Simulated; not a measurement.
# Nd2Si4Ru4, PBE: a self-consistent calculation at fixed positions

Program: an electronic-structure code (development build), plane waves with its own PAW datasets. The cell is disordered. It was generated, and needn't be a real material.

## Input

Lengths are in Å, energies in eV and positions fractional. Keys for the starting density, mixing and convergence are left out.

```yaml
crystal:
  lattice:
    - [6.028698, -0.082539, 0.679822]
    - [-0.033185, 6.116007, -0.428868]
    - [0.104299, 0.471009, 5.080373]
  atoms:
    - { symbol: Nd, position: [0.262435, 0.205745, 0.364094] }
    - { symbol: Nd, position: [0.782713, 0.303195, 0.214546] }
    - { symbol: Si, position: [0.536918, 0.971169, 0.014008] }
    - { symbol: Si, position: [0.73746, 0.670766, 0.906631] }
    - { symbol: Si, position: [0.147687, 0.169833, 0.882342] }
    - { symbol: Si, position: [0.755074, 0.696421, 0.457796] }
    - { symbol: Ru, position: [0.848146, 0.020447, 0.677235] }
    - { symbol: Ru, position: [0.116733, 0.557911, 0.748952] }
    - { symbol: Ru, position: [0.384014, 0.682279, 0.316709] }
    - { symbol: Ru, position: [0.512181, 0.361583, 0.780815] }
kpoints:
  mp_grid: { grid: [3, 3, 4], shift: [0.0, 0.0, 0.5] }
magnetization:
  spin_polarized: false
scf:
  occupations: { method: fermi_dirac, width: 0.1195 }
  lower_state_search: "off"
hamiltonian:
  pseudopotentials: { kind: paw }
  xc: pbe
basis:
  ecutwfc: 420
```

## Result

- Free energy: -40715.7287 eV per cell, -4071.5729 eV per atom (its zero depends on the PAW datasets)
- Energy extrapolated to zero smearing: -40715.0202 eV per cell
- Valence electrons: 108
- k-points at the start of the run: 18
- Spin: not polarised

Electrons near each atom are the smooth valence density's integral over a sphere (radii in Å: Nd 1.40, Si 1.40, Ru 1.40). The spheres may overlap, only waves up to 11 Å⁻¹ are summed, and the values aren't ionic charges.

| Atom | Electrons |
|---|---|
| Nd 1 | 11.85 |
| Nd 2 | 11.83 |
| Si 3 | 3.76 |
| Si 4 | 3.92 |
| Si 5 | 3.80 |
| Si 6 | 3.58 |
| Ru 7 | 15.35 |
| Ru 8 | 15.00 |
| Ru 9 | 15.03 |
| Ru 10 | 15.18 |

Long-wave Fourier components of the smooth valence density, as its integral over the cell times exp(-iG·r), in electrons:

| h k l | d, Å | Re | Im |
|---|---|---|---|
| 0 1 0 | 6.127 | -12.7 | -13.1 |
| 1 0 0 | 6.013 | -5.68 | -2.22 |
| 0 0 1 | 5.058 | -9.10 | 10.4 |
| 1 -1 0 | 4.357 | 1.55 | 12.3 |
| 1 1 0 | 4.229 | 14.7 | 13.5 |
| 1 0 1 | 4.148 | -8.83 | 17.4 |
| 0 1 1 | 3.951 | -2.17 | -5.51 |
| 0 1 -1 | 3.852 | -6.61 | -0.61 |
| 1 0 -1 | 3.642 | 4.45 | -5.09 |
| 1 1 1 | 3.436 | -32.9 | -2.66 |
| 1 -1 1 | 3.434 | -3.91 | -0.69 |
| 1 -1 -1 | 3.183 | -8.40 | -14.1 |
| 1 1 -1 | 3.081 | 28.5 | 0.02 |
| 0 2 0 | 3.063 | -3.27 | -8.27 |

This state isn't known to be the ground state.
